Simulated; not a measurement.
# Na2Be2H6, a composed functional: a self-consistent calculation at fixed positions

Program: an electronic-structure code (development build), plane waves with its own PAW datasets. The cell is a slab in vacuum. It was generated, and needn't be a real material.

## Input

Lengths are in Å, energies in eV and positions fractional. Keys for the starting density, mixing and convergence are left out.

```yaml
crystal:
  lattice:
    - [4.595893, 0.0, 0.0]
    - [-2.361297, 4.074375, 0.0]
    - [0.0, 0.0, 14.682132]
  atoms:
    - { symbol: Na, position: [0.717992, 0.215873, 0.101478] }
    - { symbol: Na, position: [0.082384, 0.914589, 0.23343] }
    - { symbol: Be, position: [0.083953, 0.897244, 0.030974] }
    - { symbol: Be, position: [0.407102, 0.58154, 0.173579] }
    - { symbol: H, position: [0.231518, 0.749117, 0.101128] }
    - { symbol: H, position: [0.574444, 0.414739, 0.234818] }
    - { symbol: H, position: [0.730492, 0.753762, 0.10112] }
    - { symbol: H, position: [0.068978, 0.398722, 0.238953] }
    - { symbol: H, position: [0.271054, 0.270896, 0.096814] }
    - { symbol: H, position: [0.568089, 0.911377, 0.235449] }
kpoints:
  mp_grid: { grid: [5, 5, 1], shift: [0.0, 0.5, 0.0] }
magnetization:
  spin_polarized: false
scf:
  occupations: { method: cold, width: 0.0138 }
  lower_state_search: "off"
hamiltonian:
  pseudopotentials: { kind: paw }
  xc:
    exchange: { pbe: { weight: 1.0, kappa: 0.948, mu: 0.2739 } }
    correlation: pbe
basis:
  ecutwfc: 420
```

## Result

- Free energy: -3269.8719 eV per cell, -326.9872 eV per atom (its zero depends on the PAW datasets)
- Energy extrapolated to zero smearing: -3269.8719 eV per cell
- Valence electrons: 28
- k-points at the start of the run: 13
- Spin: not polarised

Electrons near each atom are the smooth valence density's integral over a sphere (radii in Å: Na 1.40, Be 1.31, H 0.66). The spheres may overlap, only waves up to 11 Å⁻¹ are summed, and the values aren't ionic charges.

| Atom | Electrons |
|---|---|
| Na 1 | 8.38 |
| Na 2 | 8.33 |
| Be 3 | 1.55 |
| Be 4 | 2.12 |
| H 5 | 0.69 |
| H 6 | 0.63 |
| H 7 | 0.67 |
| H 8 | 0.61 |
| H 9 | 0.66 |
| H 10 | 0.65 |

Long-wave Fourier components of the smooth valence density, as its integral over the cell times exp(-iG·r), in electrons:

| h k l | d, Å | Re | Im |
|---|---|---|---|
| 0 0 1 | 14.682 | 13.4 | -20.9 |
| 0 0 2 | 7.341 | -7.32 | -15.0 |
| 0 0 3 | 4.894 | -6.89 | -0.34 |
| 0 1 0 | 4.074 | 6.92 | -2.05 |
| 1 -1 0 | 4.030 | -2.48 | -5.36 |
| 1 0 0 | 3.976 | 3.82 | 2.13 |
| 0 1 1 | 3.926 | 2.10 | -9.80 |
| 0 1 -1 | 3.926 | 2.08 | 1.85 |
| 1 -1 1 | 3.886 | -9.10 | -0.59 |
| 1 -1 -1 | 3.886 | 0.65 | -1.16 |
| 1 0 1 | 3.838 | -0.30 | 0.03 |
| 1 0 -1 | 3.838 | -0.43 | 7.99 |
| 0 0 4 | 3.671 | 1.27 | -1.56 |
| 0 1 2 | 3.562 | -8.60 | -7.01 |

This state isn't known to be the ground state.
